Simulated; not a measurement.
# Fe4N2, PBE with spin-orbit coupling: a self-consistent calculation at fixed positions

Program: an electronic-structure code (development build), plane waves with its own PAW datasets. The cell is a known structure type with other elements put in, at an estimated volume. It was generated, and needn't be a real material.

## Input

Lengths are in Å, energies in eV and positions fractional. Keys for the starting density, mixing and convergence are left out.

```yaml
crystal:
  lattice:
    - [2.908889, 0.0, 0.0]
    - [0.0, 4.694998, 0.0]
    - [0.0, 0.0, 4.428626]
  atoms:
    - { symbol: Fe, position: [0.0, 0.325, 0.261], spin: 4, spin_axis: [-0.94522, 0.14757, -0.29119] }
    - { symbol: Fe, position: [0.5, 0.175, 0.761], spin: 4, spin_axis: [0.05282, -0.80499, 0.59093] }
    - { symbol: Fe, position: [0.0, 0.675, 0.739], spin: 4, spin_axis: [0.43578, -0.12287, -0.89162] }
    - { symbol: Fe, position: [0.5, 0.825, 0.239], spin: 4, spin_axis: [-0.30983, -0.74151, 0.59512] }
    - { symbol: "N", position: [0.0, 0.0, 0.0] }
    - { symbol: "N", position: [0.5, 0.5, 0.5] }
kpoints:
  mp_grid: { grid: [6, 4, 4], shift: [0.0, 0.5, 0.0] }
magnetization:
  noncollinear: true
  spin_orbit: true
scf:
  occupations: { method: fermi_dirac }
hamiltonian:
  pseudopotentials: { kind: paw_fr }
  xc: pbe
basis:
  ecutwfc: 420
```

## Result

- Free energy: -18690.7941 eV per cell, -3115.1324 eV per atom (its zero depends on the PAW datasets)
- Energy extrapolated to zero smearing: -18690.6956 eV per cell
- Valence electrons: 74
- k-points at the start of the run: 96
- Spin: spinor wavefunctions
- Total spin moment of the cell: about (0.0, 0.0, 0.0) μB

Electrons near each atom are the smooth valence density's integral over a sphere (radii in Å: Fe 1.40, N 1.02). The spheres may overlap, only waves up to 11 Å⁻¹ are summed, and the values aren't ionic charges. The spin moments are the program's own, under a smooth weight round each atom that overlaps its neighbours', so an atom can show some of a neighbour's spin and they needn't add up to the total.

| Atom | Electrons | Spin moment (x, y, z), μB |
|---|---|---|
| Fe 1 | 16.25 | -1.77, 0.60, -0.30 |
| Fe 2 | 16.25 | 1.77, -0.61, 0.29 |
| Fe 3 | 16.25 | -1.77, 0.58, -0.29 |
| Fe 4 | 16.25 | 1.77, -0.60, 0.28 |
| N 5 | 5.10 | 0.12, -0.04, 0.02 |
| N 6 | 5.10 | -0.12, 0.04, -0.02 |

Long-wave Fourier components of the smooth valence density, as the integral over the cell of the density times exp(-iG·r), in electrons:

| h k l | d, Å | Re | Im |
|---|---|---|---|
| 0 1 1 | 3.222 | 8.37 | 0.00 |
| 0 1 -1 | 3.222 | 8.37 | 0.00 |
| 1 1 0 | 2.473 | -12.7 | 0.00 |
| 1 -1 0 | 2.473 | -12.7 | 0.00 |
| 1 0 1 | 2.431 | 2.71 | 0.00 |
| 1 0 -1 | 2.431 | 2.71 | 0.00 |
| 0 2 0 | 2.348 | -17.5 | 0.00 |
| 0 0 2 | 2.214 | -31.6 | 0.00 |
| 1 1 1 | 2.159 | -32.0 | 0.00 |
| 1 1 -1 | 2.159 | 32.0 | 0.00 |
| 1 -1 1 | 2.159 | 32.0 | 0.00 |
| 1 -1 -1 | 2.159 | -32.0 | 0.00 |
| 0 2 1 | 2.074 | 28.0 | 0.00 |
| 0 2 -1 | 2.074 | -28.0 | 0.00 |

This state isn't known to be the ground state.
